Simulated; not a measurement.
# Cu4Cr2, a composed functional: a self-consistent calculation at fixed positions

Program: an electronic-structure code (development build), plane waves with its own PAW datasets. The cell is a known structure type with other elements put in, at an estimated volume. It was generated, and needn't be a real material.

## Input

Lengths are in Å, energies in eV and positions fractional. Keys for the starting density, mixing and convergence are left out.

```yaml
crystal:
  lattice:
    - [-3.03256091, 3.03256091, 2.62942714]
    - [3.03256091, -3.03256091, 2.62942714]
    - [3.03256091, 3.03256091, -2.62942714]
  atoms:
    - { symbol: Cu, position: [0.6704, 0.1704, 0.8408] }
    - { symbol: Cu, position: [0.1704, 0.3296, 0.5] }
    - { symbol: Cu, position: [0.3296, 0.8296, 0.1592] }
    - { symbol: Cu, position: [0.8296, 0.6704, 0.5] }
    - { symbol: Cr, position: [0.25, 0.25, 0.0] }
    - { symbol: Cr, position: [0.75, 0.75, 0.0] }
kpoints:
  mp_grid: { grid: [5, 5, 4], shift: [0.0, 0.0, 0.0] }
magnetization:
  spin_polarized: false
scf:
  occupations: { method: tetrahedron }
  lower_state_search: "off"
hamiltonian:
  pseudopotentials: { kind: paw }
  xc: { exchange: r2scan, correlation: pbesol }
basis:
  ecutwfc: 500
```

## Result

- Free energy: -33309.0482 eV per cell, -5551.5080 eV per atom (its zero depends on the PAW datasets)
- Valence electrons: 104
- k-points at the start of the run: 33
- Spin: not polarised

Electrons near each atom are the smooth valence density's integral over a sphere (radii in Å: Cu 1.40, Cr 1.40). The spheres may overlap, only waves up to 11 Å⁻¹ are summed, and the values aren't ionic charges.

| Atom | Electrons |
|---|---|
| Cu 1 | 18.36 |
| Cu 2 | 18.36 |
| Cu 3 | 18.36 |
| Cu 4 | 18.36 |
| Cr 5 | 13.30 |
| Cr 6 | 13.30 |

Long-wave Fourier components of the smooth valence density, as its integral over the cell times exp(-iG·r), in electrons:

| h k l | d, Å | Re | Im |
|---|---|---|---|
| 0 0 1 | 4.289 | 7.42 | 0.00 |
| 1 -1 0 | 4.289 | 7.41 | 0.00 |
| 1 -1 1 | 3.033 | -12.9 | 0.00 |
| 1 -1 -1 | 3.033 | -12.9 | 0.00 |
| 1 1 -1 | 2.629 | 37.8 | 0.00 |
| 0 1 -2 | 2.411 | -38.2 | 0.00 |
| 1 0 1 | 2.411 | -38.2 | 0.00 |
| 1 -2 1 | 2.411 | 38.3 | 0.00 |
| 0 1 1 | 2.411 | 38.2 | 0.00 |
| 1 0 -2 | 2.411 | 38.2 | 0.00 |
| 1 -2 0 | 2.411 | -38.2 | 0.00 |
| 2 -1 0 | 2.411 | 38.2 | 0.00 |
| 2 -1 -1 | 2.411 | -38.3 | 0.00 |
| 1 1 0 | 2.242 | -26.0 | 0.00 |

This state isn't known to be the ground state.
